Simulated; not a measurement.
# As2Mn2Yb, r2SCAN +U: a self-consistent calculation at fixed positions

Program: an electronic-structure code (development build), plane waves with its own PAW datasets. The cell is strained, with displaced atoms. It was generated, and needn't be a real material.

## Input

Lengths are in Å, energies in eV and positions fractional. Keys for the starting density, mixing and convergence are left out.

```yaml
crystal:
  lattice:
    - [2.093589, 3.607906, 0.010893]
    - [-1.985095, 3.545267, 0.002508]
    - [0.013818, 0.01275, 6.925771]
  atoms:
    - { symbol: As, position: [0.363539, 0.338959, 0.240319] }
    - { symbol: As, position: [0.655002, 0.710862, 0.736476] }
    - { symbol: Mn, position: [0.327646, 0.334066, 0.602118] }
    - { symbol: Mn, position: [0.663644, 0.657745, 0.363878] }
    - { symbol: Yb, position: [0.997322, 0.958164, 0.02884] }
kpoints:
  mp_grid: { grid: [5, 5, 3], shift: [0.5, 0.5, 0.0] }
magnetization:
  spin_polarized: false
scf:
  occupations: { method: gaussian, width: 0.1496 }
hamiltonian:
  pseudopotentials: { kind: paw }
  xc: r2scan
  hubbard:
    projectors: all-electron-ortho-atomic
    sites:
      - { species: Mn, l: d, u_eff: 1.88 }
      - { species: Yb, l: f, u_eff: 2.98 }
basis:
  ecutwfc: 500
```

## Result

- Free energy: -31338.8090 eV per cell, -6267.7618 eV per atom (its zero depends on the PAW datasets)
- Energy extrapolated to zero smearing: -31338.7900 eV per cell
- Valence electrons: 84
- k-points at the start of the run: 38
- Spin: not polarised

Electrons near each atom are the smooth valence density's integral over a sphere (radii in Å: As 1.40, Mn 1.40, Yb 1.40). The spheres may overlap, only waves up to 11 Å⁻¹ are summed, and the values aren't ionic charges.

| Atom | Electrons |
|---|---|
| As 1 | 14.47 |
| As 2 | 14.24 |
| Mn 3 | 14.33 |
| Mn 4 | 14.39 |
| Yb 5 | 22.16 |

Eigenvalues of the Hubbard occupation matrices (for one spin):

- Mn 3 3d: 0.18 0.25 0.71 0.86 0.91
- Mn 4 3d: 0.17 0.25 0.76 0.85 0.90
- Yb 5 4f: 0.98 0.98 0.98 0.99 0.99 0.99 1.00

Long-wave Fourier components of the smooth valence density, as its integral over the cell times exp(-iG·r), in electrons:

| h k l | d, Å | Re | Im |
|---|---|---|---|
| 0 0 1 | 6.926 | 1.09 | -6.17 |
| 1 0 0 | 3.589 | -6.85 | 0.81 |
| 1 1 0 | 3.575 | -4.35 | 6.84 |
| 0 1 0 | 3.496 | -3.19 | 5.76 |
| 0 0 2 | 3.463 | -3.57 | -9.23 |
| 1 0 1 | 3.194 | 20.7 | -0.28 |
| 1 1 1 | 3.182 | 30.0 | -1.74 |
| 1 0 -1 | 3.180 | 28.3 | 1.53 |
| 1 1 -1 | 3.172 | 18.2 | 11.6 |
| 0 1 -1 | 3.123 | 29.7 | 3.20 |
| 0 1 1 | 3.119 | 18.2 | 5.66 |
| 1 0 2 | 2.499 | 8.73 | -7.95 |
| 1 1 2 | 2.492 | 37.5 | 2.21 |
| 1 0 -2 | 2.486 | 38.5 | 0.49 |

This state isn't known to be the ground state.
